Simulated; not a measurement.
# Te6Sc6Ag, PBEsol: a self-consistent calculation at fixed positions

Program: an electronic-structure code (development build), plane waves with its own PAW datasets. The cell is a known structure type with other elements put in, at an estimated volume. It was generated, and needn't be a real material.

## Input

Lengths are in Å, energies in eV and positions fractional. Keys for the starting density, mixing and convergence are left out.

```yaml
crystal:
  lattice:
    - [0.0, 4.744419, 0.0]
    - [9.028365, -2.372209, 0.0]
    - [4.543622, 0.0, -8.281924]
  atoms:
    - { symbol: Te, position: [0.88622, 0.77244, 0.64195] }
    - { symbol: Te, position: [0.11378, 0.22756, 0.35805] }
    - { symbol: Sc, position: [0.71559, 0.43118, 0.6898] }
    - { symbol: Sc, position: [0.28441, 0.56882, 0.3102] }
    - { symbol: Ag, position: [0.0, 0.0, 0.0] }
    - { symbol: Sc, position: [0.84841, 0.69682, 0.37681] }
    - { symbol: Sc, position: [0.15159, 0.30318, 0.62319] }
    - { symbol: Te, position: [0.81636, 0.63272, 0.09872] }
    - { symbol: Te, position: [0.18364, 0.36728, 0.90128] }
    - { symbol: Te, position: [0.53957, 0.07914, 0.74738] }
    - { symbol: Te, position: [0.46043, 0.92086, 0.25262] }
    - { symbol: Sc, position: [0.68426, 0.36852, 0.4315] }
    - { symbol: Sc, position: [0.31574, 0.63148, 0.5685] }
kpoints:
  mp_grid: { grid: [4, 3, 2], shift: [0.0, 0.5, 0.5] }
magnetization:
  spin_polarized: false
scf:
  occupations: { method: fermi_dirac, width: 0.0282 }
  lower_state_search: "off"
hamiltonian:
  pseudopotentials: { kind: paw }
  xc: pbesol
basis:
  ecutwfc: 420
```

## Result

- Free energy: -61605.3402 eV per cell, -4738.8723 eV per atom (its zero depends on the PAW datasets)
- Energy extrapolated to zero smearing: -61605.3247 eV per cell
- Valence electrons: 181
- k-points at the start of the run: 12
- Spin: not polarised

Electrons near each atom are the smooth valence density's integral over a sphere (radii in Å: Te 1.40, Sc 1.40, Ag 1.40). The spheres may overlap, only waves up to 11 Å⁻¹ are summed, and the values aren't ionic charges.

| Atom | Electrons |
|---|---|
| Te 1 | 14.16 |
| Te 2 | 14.16 |
| Sc 3 | 9.85 |
| Sc 4 | 9.85 |
| Ag 5 | 17.90 |
| Sc 6 | 9.87 |
| Sc 7 | 9.87 |
| Te 8 | 14.15 |
| Te 9 | 14.15 |
| Te 10 | 14.15 |
| Te 11 | 14.15 |
| Sc 12 | 9.88 |
| Sc 13 | 9.88 |

Long-wave Fourier components of the smooth valence density, as its integral over the cell times exp(-iG·r), in electrons:

| h k l | d, Å | Re | Im |
|---|---|---|---|
| 0 0 1 | 8.282 | -17.2 | 0.00 |
| 0 1 1 | 7.939 | 41.2 | 0.00 |
| 0 1 0 | 7.915 | -10.2 | 0.00 |
| 0 1 2 | 4.718 | 21.2 | 0.00 |
| 0 1 -1 | 4.703 | 3.73 | 0.00 |
| 1 0 0 | 4.545 | 19.8 | 0.00 |
| 1 -1 0 | 4.545 | 19.8 | 0.00 |
| 0 2 1 | 4.514 | 23.8 | 0.00 |
| 1 0 1 | 4.239 | 7.98 | 0.00 |
| 1 -1 -1 | 4.239 | 7.98 | 0.00 |
| 0 0 2 | 4.141 | -6.35 | 0.00 |
| 0 2 2 | 3.970 | -12.0 | 0.00 |
| 0 2 0 | 3.958 | -0.13 | 0.00 |
| 1 -1 1 | 3.771 | 16.4 | 0.00 |

This state isn't known to be the ground state.
